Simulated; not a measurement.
# K2OsBr6, PBE with spin-orbit coupling: a self-consistent calculation at fixed positions

Program: an electronic-structure code (development build), plane waves with its own PAW datasets. The cell is strained, with displaced atoms. It was generated, and needn't be a real material.

## Input

Lengths are in Å, energies in eV and positions fractional. Keys for the starting density, mixing and convergence are left out.

```yaml
crystal:
  lattice:
    - [0.065948, 5.16354, 5.395187]
    - [5.413106, -0.003837, 5.464972]
    - [5.313856, 5.134074, 0.095413]
  atoms:
    - { symbol: K, position: [0.265286, 0.241526, 0.212347] }
    - { symbol: K, position: [0.745542, 0.765122, 0.743254] }
    - { symbol: Os, position: [0.032002, 0.032639, 0.973879] }
    - { symbol: Br, position: [0.755863, 0.245221, 0.237039] }
    - { symbol: Br, position: [0.212442, 0.747876, 0.266062] }
    - { symbol: Br, position: [0.229775, 0.779787, 0.735818] }
    - { symbol: Br, position: [0.715664, 0.249303, 0.760955] }
    - { symbol: Br, position: [0.252487, 0.203666, 0.741355] }
    - { symbol: Br, position: [0.743116, 0.770378, 0.259399] }
kpoints:
  mp_grid: { grid: [3, 3, 3], shift: [0.0, 0.0, 0.0] }
magnetization:
  noncollinear: true
  spin_orbit: true
scf:
  occupations: { method: fermi_dirac }
hamiltonian:
  pseudopotentials: { kind: paw_fr }
  xc: pbe
basis:
  ecutwfc: 420
```

## Result

- Free energy: -31196.9326 eV per cell, -3466.3258 eV per atom (its zero depends on the PAW datasets)
- Energy extrapolated to zero smearing: -31196.8575 eV per cell
- Valence electrons: 76
- k-points at the start of the run: 14
- Spin: spinor wavefunctions, with every site's spin moment under 0.01 μB

Electrons near each atom are the smooth valence density's integral over a sphere (radii in Å: K 1.40, Os 1.40, Br 1.40). The spheres may overlap, only waves up to 11 Å⁻¹ are summed, and the values aren't ionic charges.

| Atom | Electrons |
|---|---|
| K 1 | 7.78 |
| K 2 | 7.78 |
| Os 3 | 14.79 |
| Br 4 | 6.06 |
| Br 5 | 6.07 |
| Br 6 | 6.04 |
| Br 7 | 6.00 |
| Br 8 | 6.46 |
| Br 9 | 6.01 |

Long-wave Fourier components of the smooth valence density, as its integral over the cell times exp(-iG·r), in electrons:

| h k l | d, Å | Re | Im |
|---|---|---|---|
| 0 1 0 | 6.166 | 18.1 | -2.53 |
| 1 1 1 | 6.160 | 14.5 | -2.85 |
| 1 0 0 | 6.064 | 13.1 | -2.37 |
| 0 0 1 | 6.018 | 14.0 | 2.29 |
| 1 1 0 | 5.380 | 8.47 | -3.28 |
| 0 1 1 | 5.329 | 9.31 | -2.31 |
| 1 0 1 | 5.151 | 9.26 | -1.98 |
| 1 2 1 | 3.846 | 14.3 | -3.79 |
| 2 1 1 | 3.730 | 14.2 | -7.10 |
| 1 0 -1 | 3.729 | 13.2 | -3.39 |
| 1 -1 0 | 3.715 | 14.6 | -3.29 |
| 0 1 -1 | 3.711 | 13.7 | -8.50 |
| 1 1 2 | 3.691 | 13.7 | 0.79 |
| 2 2 1 | 3.258 | 6.74 | -6.40 |

A later search on this cell and these settings reached a state 4.7 meV per atom lower, so the state above isn't the ground state.
